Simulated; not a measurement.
# Cl6Ir2, r2SCAN: a self-consistent calculation at fixed positions

Program: an electronic-structure code (development build), plane waves with its own PAW datasets. The cell is a known structure type with other elements put in, then strained and with its atoms displaced. It was generated, and needn't be a real material.

## Input

Lengths are in Å, energies in eV and positions fractional. Keys for the starting density, mixing and convergence are left out.

```yaml
crystal:
  lattice:
    - [5.923261, -0.019777, -0.012417]
    - [2.978865, -5.218671, -0.003644]
    - [1.922972, -0.003575, -5.664898]
  atoms:
    - { symbol: Cl, position: [0.444831, 0.645231, 0.232145] }
    - { symbol: Cl, position: [0.943348, 0.665379, 0.782406] }
    - { symbol: Cl, position: [0.549675, 0.364202, 0.827049] }
    - { symbol: Cl, position: [0.057146, 0.341808, 0.186548] }
    - { symbol: Ir, position: [0.183811, 0.662045, 0.02088] }
    - { symbol: Ir, position: [0.798985, 0.362748, 0.044196] }
    - { symbol: Cl, position: [0.274165, 0.9854, 0.726685] }
    - { symbol: Cl, position: [0.757115, 0.006497, 0.230096] }
kpoints:
  mp_grid: { grid: [4, 4, 3], shift: [0.0, 0.0, 0.5] }
magnetization:
  spin_polarized: false
scf:
  occupations: { method: gaussian, width: 0.1048 }
  lower_state_search: "off"
hamiltonian:
  pseudopotentials: { kind: paw }
  xc: r2scan
basis:
  ecutwfc: 500
```

## Result

- Free energy: -30399.7446 eV per cell, -3799.9681 eV per atom (its zero depends on the PAW datasets)
- Energy extrapolated to zero smearing: -30399.7446 eV per cell
- Valence electrons: 76
- k-points at the start of the run: 26
- Spin: not polarised

Electrons near each atom are the smooth valence density's integral over a sphere (radii in Å: Cl 1.28, Ir 1.40). The spheres may overlap, only waves up to 11 Å⁻¹ are summed, and the values aren't ionic charges.

| Atom | Electrons |
|---|---|
| Cl 1 | 6.73 |
| Cl 2 | 6.28 |
| Cl 3 | 6.63 |
| Cl 4 | 6.92 |
| Ir 5 | 16.37 |
| Ir 6 | 16.95 |
| Cl 7 | 6.16 |
| Cl 8 | 6.30 |

Long-wave Fourier components of the smooth valence density, as the integral over the cell of the density times exp(-iG·r), in electrons:

| h k l | d, Å | Re | Im |
|---|---|---|---|
| 0 0 1 | 5.661 | 34.5 | -5.95 |
| 0 1 0 | 5.209 | -18.0 | 1.89 |
| 1 1 0 | 4.949 | 15.6 | -0.28 |
| 1 0 0 | 4.922 | 8.88 | 0.31 |
| 1 1 1 | 4.399 | 11.5 | -2.27 |
| 1 0 1 | 4.383 | 14.4 | -0.37 |
| 0 1 -1 | 3.835 | -14.4 | -3.71 |
| 0 1 1 | 3.831 | -19.4 | 2.60 |
| 1 1 -1 | 3.290 | 13.5 | 4.71 |
| 1 0 -1 | 3.281 | 3.10 | 3.00 |
| 1 2 0 | 2.961 | -20.6 | 2.03 |
| 1 -1 0 | 2.943 | -18.4 | -2.24 |
| 2 1 1 | 2.914 | 14.4 | -3.49 |
| 0 0 2 | 2.830 | 0.93 | -8.23 |

This state isn't known to be the ground state.
